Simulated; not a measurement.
# Sb4Mn4, a composed functional: a self-consistent calculation at fixed positions

Program: an electronic-structure code (development build), plane waves with its own PAW datasets. The cell is strained, with displaced atoms. It was generated, and needn't be a real material.

## Input

Lengths are in Å, energies in eV and positions fractional. Keys for the starting density, mixing and convergence are left out.

```yaml
crystal:
  lattice:
    - [6.350657, 3.603921, 0.173928]
    - [-2.115914, 3.602238, 0.15246]
    - [0.015074, 0.255935, 5.813064]
  atoms:
    - { symbol: Sb, position: [0.144006, 0.450474, 0.236136] }
    - { symbol: Sb, position: [0.640462, 0.013708, 0.254097] }
    - { symbol: Sb, position: [0.340159, 0.031701, 0.762131] }
    - { symbol: Sb, position: [0.855019, 0.53081, 0.714692] }
    - { symbol: Mn, position: [0.995762, 0.968794, 0.023658] }
    - { symbol: Mn, position: [0.514187, 0.486048, 0.968342] }
    - { symbol: Mn, position: [0.024818, 0.994714, 0.536313] }
    - { symbol: Mn, position: [0.491705, 0.512042, 0.529449] }
kpoints:
  mp_grid: { grid: [3, 4, 3], shift: [0.5, 0.0, 0.5] }
magnetization:
  spin_polarized: false
scf:
  occupations: { method: fermi_dirac }
  lower_state_search: "off"
hamiltonian:
  pseudopotentials: { kind: paw }
  xc: { exchange: r2scan, correlation: pbe }
basis:
  ecutwfc: 500
```

## Result

- Free energy: -41601.4366 eV per cell, -5200.1796 eV per atom (its zero depends on the PAW datasets)
- Energy extrapolated to zero smearing: -41601.1929 eV per cell
- Valence electrons: 120
- k-points at the start of the run: 19
- Spin: not polarised

Electrons near each atom are the smooth valence density's integral over a sphere (radii in Å: Sb 1.40, Mn 1.40). The spheres may overlap, only waves up to 11 Å⁻¹ are summed, and the values aren't ionic charges.

| Atom | Electrons |
|---|---|
| Sb 1 | 13.10 |
| Sb 2 | 13.04 |
| Sb 3 | 13.16 |
| Sb 4 | 13.13 |
| Mn 5 | 14.24 |
| Mn 6 | 14.29 |
| Mn 7 | 14.44 |
| Mn 8 | 14.32 |

Long-wave Fourier components of the smooth valence density, as its integral over the cell times exp(-iG·r), in electrons:

| h k l | d, Å | Re | Im |
|---|---|---|---|
| 1 0 0 | 7.295 | 0.70 | -2.18 |
| 0 0 1 | 5.796 | -0.89 | 5.90 |
| 1 0 1 | 4.650 | 0.25 | -2.78 |
| 1 0 -1 | 4.434 | -1.88 | 3.09 |
| 0 1 0 | 4.169 | 0.36 | -1.77 |
| 2 0 0 | 3.647 | 34.1 | -4.60 |
| 1 -1 0 | 3.647 | 26.6 | -6.52 |
| 1 1 0 | 3.592 | 16.7 | 0.94 |
| 0 1 1 | 3.509 | -1.71 | -4.52 |
| 0 1 -1 | 3.272 | 5.04 | 2.78 |
| 1 1 1 | 3.181 | 26.5 | 9.75 |
| 2 0 1 | 3.157 | -33.5 | 1.56 |
| 1 -1 -1 | 3.144 | -31.4 | -8.50 |
| 1 -1 1 | 3.033 | 31.6 | 5.74 |

This state isn't known to be the ground state.
